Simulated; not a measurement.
# CrFe, PBE with spin-orbit coupling: a self-consistent calculation at fixed positions

Program: an electronic-structure code (development build), plane waves with its own PAW datasets. The cell is a known structure type with other elements put in, at an estimated volume. It was generated, and needn't be a real material.

## Input

Lengths are in Å, energies in eV and positions fractional. Keys for the starting density, mixing and convergence are left out.

```yaml
crystal:
  lattice:
    - [2.66000246, 0.0, 0.0]
    - [-1.33000123, 2.3036297, 0.0]
    - [0.0, 0.0, 4.30920398]
  atoms:
    - { symbol: Cr, position: [0.333333333, 0.666666667, 0.25], spin: 2.14, spin_axis: [0.0, 0.0, 1.0] }
    - { symbol: Fe, position: [0.666666667, 0.333333333, 0.75], spin: 2.86, spin_axis: [0.86603, 0.0, -0.5] }
kpoints:
  mp_grid: { grid: [8, 8, 4], shift: [0.0, 0.0, 0.0] }
magnetization:
  noncollinear: true
  spin_orbit: true
scf:
  occupations: { method: fermi_dirac, width: 0.125 }
hamiltonian:
  pseudopotentials: { kind: paw_fr }
  xc: pbe
basis:
  ecutwfc: 420
```

## Result

The moments were held by a constraint that the input above leaves out: spin_locking {"lock_directions": true}.

- Free energy: -7857.8032 eV per cell, -3928.9016 eV per atom (its zero depends on the PAW datasets)
- Energy extrapolated to zero smearing: -7857.7050 eV per cell
- Valence electrons: 30
- k-points at the start of the run: 144
- Spin: spinor wavefunctions
- Total spin moment of the cell: about (1.6, 0.0, -0.4) μB

Electrons near each atom are the smooth valence density's integral over a sphere (radii in Å: Cr 1.40, Fe 1.40). The spheres may overlap, only waves up to 11 Å⁻¹ are summed, and the values aren't ionic charges. The spin moments are the program's own, under a smooth weight round each atom that overlaps its neighbours', so an atom can show some of a neighbour's spin and they needn't add up to the total.

| Atom | Electrons | Spin moment (x, y, z), μB |
|---|---|---|
| Cr 1 | 13.49 | 0.01, 0.00, 0.46 |
| Fe 2 | 15.71 | 1.51, 0.00, -0.86 |

Long-wave Fourier components of the smooth valence density, as its integral over the cell times exp(-iG·r), in electrons:

| h k l | d, Å | Re | Im |
|---|---|---|---|
| 0 0 1 | 4.309 | 0.00 | 2.08 |
| 1 0 0 | 2.304 | -8.52 | 1.68 |
| 1 -1 0 | 2.304 | -8.52 | -1.68 |
| 0 1 0 | 2.304 | -8.52 | -1.68 |
| 0 0 2 | 2.155 | -16.0 | 0.00 |
| 1 0 1 | 2.032 | -13.1 | -0.91 |
| 1 0 -1 | 2.032 | 13.1 | 0.91 |
| 1 -1 1 | 2.032 | 13.1 | -0.91 |
| 1 -1 -1 | 2.032 | -13.1 | 0.91 |
| 0 1 1 | 2.032 | 13.1 | -0.91 |
| 0 1 -1 | 2.032 | -13.1 | 0.91 |
| 1 0 2 | 1.574 | 5.60 | -1.31 |
| 1 0 -2 | 1.574 | 5.60 | -1.31 |
| 1 -1 2 | 1.574 | 5.60 | 1.31 |
